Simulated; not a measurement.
# CBr3, a composed functional: a self-consistent calculation at fixed positions

Program: an electronic-structure code (development build), plane waves with its own PAW datasets. The system is an isolated atom, molecule or cluster in a periodic box.

## Input

Lengths are in Å, energies in eV and positions fractional. Keys for the starting density, mixing and convergence are left out.

```yaml
crystal:
  lattice:
    - [9.569317, 0.0, 0.0]
    - [0.0, 11.33491, 0.0]
    - [0.0, 0.0, 11.419746]
  atoms:
    - { symbol: C, position: [0.555966983, 0.461203838, 0.482877288], spin: 1.0 }
    - { symbol: Br, position: [0.548187953, 0.375084685, 0.633628957] }
    - { symbol: Br, position: [0.444033017, 0.381374474, 0.366371043] }
    - { symbol: Br, position: [0.498576951, 0.624915315, 0.489728004] }
kpoints:
  mp_grid: { grid: [1, 1, 1], shift: [0.0, 0.0, 0.0] }
magnetization:
  spin_polarized: true
scf:
  occupations: { method: methfessel_paxton, width: 0.011 }
hamiltonian:
  pseudopotentials: { kind: paw }
  xc: { exchange: r2scan, correlation: pbe }
basis:
  ecutwfc: 500
```

## Result

- Free energy: -8626.5803 eV per cell, -2156.6451 eV per atom (its zero depends on the PAW datasets)
- Energy extrapolated to zero smearing: -8626.5803 eV per cell
- Valence electrons: 25
- k-points at the start of the run: 1
- Spin: collinear
- Total spin moment of the cell: about 1.0 μB

Electrons near each atom are the smooth valence density's integral over a sphere (radii in Å: C 1.06, Br 1.40). The spheres may overlap, only waves up to 11 Å⁻¹ are summed, and the values aren't ionic charges. The spin moments are the program's own, from other spheres that don't overlap.

| Atom | Electrons | Spin moment, μB |
|---|---|---|
| C 1 | 3.61 | 0.45 |
| Br 2 | 6.13 | 0.05 |
| Br 3 | 6.18 | 0.04 |
| Br 4 | 6.17 | 0.04 |

Long-wave Fourier components of the smooth valence density, as its integral over the cell times exp(-iG·r), in electrons:

| h k l | d, Å | Re | Im |
|---|---|---|---|
| 0 0 1 | 11.420 | -19.1 | -0.82 |
| 0 1 0 | 11.335 | -17.8 | -5.35 |
| 1 0 0 | 9.569 | -22.0 | 0.97 |
| 0 1 1 | 8.045 | 14.1 | 3.06 |
| 0 1 -1 | 8.045 | 13.5 | 1.51 |
| 1 0 1 | 7.335 | 14.2 | -0.29 |
| 1 0 -1 | 7.335 | 19.6 | -1.69 |
| 1 1 0 | 7.312 | 15.9 | 3.53 |
| 1 -1 0 | 7.312 | 15.5 | -5.32 |
| 1 1 1 | 6.158 | -10.9 | 0.27 |
| 1 1 -1 | 6.158 | -13.9 | -2.00 |
| 1 -1 1 | 6.158 | -9.84 | 0.26 |
| 1 -1 -1 | 6.158 | -14.1 | 5.14 |
| 0 0 2 | 5.710 | 7.43 | 1.36 |

This state isn't known to be the ground state.
